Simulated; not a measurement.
# GeBr2, a composed functional: a self-consistent calculation at fixed positions

Program: an electronic-structure code (development build), plane waves with its own PAW datasets. The cell is a known structure type with other elements put in, at an estimated volume, with no exact symmetry. It was generated, and needn't be a real material.

## Input

Lengths are in Å, energies in eV and positions fractional. Keys for the starting density, mixing and convergence are left out.

```yaml
crystal:
  lattice:
    - [3.82412979, 0.0895236, -0.048292]
    - [-1.83453462, 3.26325024, 0.10990059]
    - [-0.07934497, 0.16269626, 5.97683863]
  atoms:
    - { symbol: Ge, position: [0.051958, 0.959917, 0.995356] }
    - { symbol: Br, position: [0.265134, 0.647123, 0.214255] }
    - { symbol: Br, position: [0.625468, 0.399961, 0.789953] }
kpoints:
  mp_grid: { grid: [5, 5, 3], shift: [0.0, 0.0, 0.5] }
magnetization:
  spin_polarized: false
scf:
  occupations: { method: fermi_dirac, width: 0.0226 }
  lower_state_search: "off"
hamiltonian:
  pseudopotentials: { kind: paw }
  xc: { exchange: { b88: 0.35, pbe: 0.65 }, correlation: pbe }
basis:
  ecutwfc: 420
```

## Result

- Free energy: -9872.2505 eV per cell, -3290.7502 eV per atom (its zero depends on the PAW datasets)
- Energy extrapolated to zero smearing: -9872.2505 eV per cell
- Valence electrons: 28
- k-points at the start of the run: 38
- Spin: not polarised

Electrons near each atom are the smooth valence density's integral over a sphere (radii in Å: Ge 1.40, Br 1.40). The spheres may overlap, only waves up to 11 Å⁻¹ are summed, and the values aren't ionic charges.

| Atom | Electrons |
|---|---|
| Ge 1 | 13.41 |
| Br 2 | 6.40 |
| Br 3 | 6.28 |

Long-wave Fourier components of the smooth valence density, as its integral over the cell times exp(-iG·r), in electrons:

| h k l | d, Å | Re | Im |
|---|---|---|---|
| 0 0 1 | 5.969 | 15.0 | 0.33 |
| 1 0 0 | 3.377 | 6.94 | -4.18 |
| 0 1 0 | 3.302 | 5.11 | 3.18 |
| 1 -1 0 | 3.240 | 6.46 | -6.36 |
| 0 0 2 | 2.985 | 4.63 | 0.68 |
| 0 1 1 | 2.958 | 12.0 | 2.10 |
| 1 0 1 | 2.943 | 4.04 | -4.54 |
| 1 0 -1 | 2.936 | 13.0 | -1.72 |
| 1 -1 -1 | 2.909 | 3.19 | -7.95 |
| 0 1 -1 | 2.825 | 4.79 | 2.63 |
| 1 -1 1 | 2.789 | 11.6 | -2.74 |
| 0 1 2 | 2.276 | 10.4 | 1.97 |
| 1 -1 -2 | 2.252 | 6.14 | -4.97 |
| 1 0 2 | 2.240 | 7.57 | -2.13 |

This state isn't known to be the ground state.
